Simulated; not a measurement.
# SmSi2Ru2, PBE +U: a self-consistent calculation at fixed positions

Program: an electronic-structure code (development build), plane waves with its own PAW datasets. The cell matches entry 1538169 of the Crystallography Open Database, at 1.006 times its volume per atom.

## Input

Lengths are in Å, energies in eV and positions fractional. Keys for the starting density, mixing and convergence are left out.

```yaml
crystal:
  lattice:
    - [-2.08955368, 2.08955368, 4.8394384]
    - [2.08955368, -2.08955368, 4.8394384]
    - [2.08955368, 2.08955368, -4.8394384]
  atoms:
    - { symbol: Sm, position: [0.0, 0.0, 0.0], spin: 5.0 }
    - { symbol: Si, position: [0.375, 0.375, 0.0] }
    - { symbol: Si, position: [0.625, 0.625, 0.0] }
    - { symbol: Ru, position: [0.75, 0.25, 0.5], spin: 2.0 }
    - { symbol: Ru, position: [0.25, 0.75, 0.5], spin: 2.0 }
kpoints:
  mp_grid: { grid: [5, 5, 6], shift: [0.5, 0.5, 0.0] }
magnetization:
  spin_polarized: true
scf:
  occupations: { method: cold, width: 0.0542 }
hamiltonian:
  pseudopotentials: { kind: paw }
  xc: pbe
  hubbard:
    projectors: all-electron-ortho-atomic
    sites: [{ species: Sm, l: f, u: 7.67, j: 0.41 }]
basis:
  ecutwfc: 420
```

## Result

- Free energy: -21276.4119 eV per cell, -4255.2824 eV per atom (its zero depends on the PAW datasets)
- Energy extrapolated to zero smearing: -21276.4122 eV per cell
- Valence electrons: 56
- k-points at the start of the run: 76 (the crystal's symmetry wasn't imposed)
- Spin: collinear
- Total spin moment of the cell: about 5.1 μB

Electrons near each atom are the smooth valence density's integral over a sphere (radii in Å: Sm 1.40, Si 1.40, Ru 1.40). The spheres may overlap, only waves up to 11 Å⁻¹ are summed, and the values aren't ionic charges. The spin moments are the program's own, from other spheres that don't overlap.

| Atom | Electrons | Spin moment, μB |
|---|---|---|
| Sm 1 | 13.59 | 5.07 |
| Si 2 | 3.92 | -0.01 |
| Si 3 | 3.92 | -0.01 |
| Ru 4 | 15.40 | -0.04 |
| Ru 5 | 15.40 | -0.04 |

Eigenvalues of the Hubbard occupation matrices (spin up; spin down):

- Sm 1 4f: 0.01 0.02 1.00 1.00 1.00 1.00 1.00; 0.00 0.00 0.00 0.00 0.00 0.01 0.01

Long-wave Fourier components of the smooth valence density, as its integral over the cell times exp(-iG·r), in electrons:

| h k l | d, Å | Re | Im |
|---|---|---|---|
| 1 1 -1 | 4.839 | -14.1 | 0.00 |
| 0 1 0 | 3.837 | 7.91 | 0.00 |
| 0 1 -1 | 3.837 | 7.91 | 0.00 |
| 1 0 0 | 3.837 | 7.91 | 0.00 |
| 1 0 -1 | 3.837 | 7.91 | 0.00 |
| 0 0 1 | 2.955 | -8.58 | 0.00 |
| 1 -1 0 | 2.955 | -8.58 | 0.00 |
| 1 2 -2 | 2.554 | 8.03 | 0.00 |
| 1 2 -1 | 2.554 | 8.03 | 0.00 |
| 2 1 -2 | 2.554 | 8.03 | 0.00 |
| 2 1 -1 | 2.554 | 8.03 | 0.00 |
| 0 2 -1 | 2.522 | 23.1 | 0.00 |
| 1 1 0 | 2.522 | 23.1 | 0.00 |
| 1 1 -2 | 2.522 | 23.1 | 0.00 |

This state isn't known to be the ground state. An open f shell has many self-consistent states, and a run often ends in a higher one.
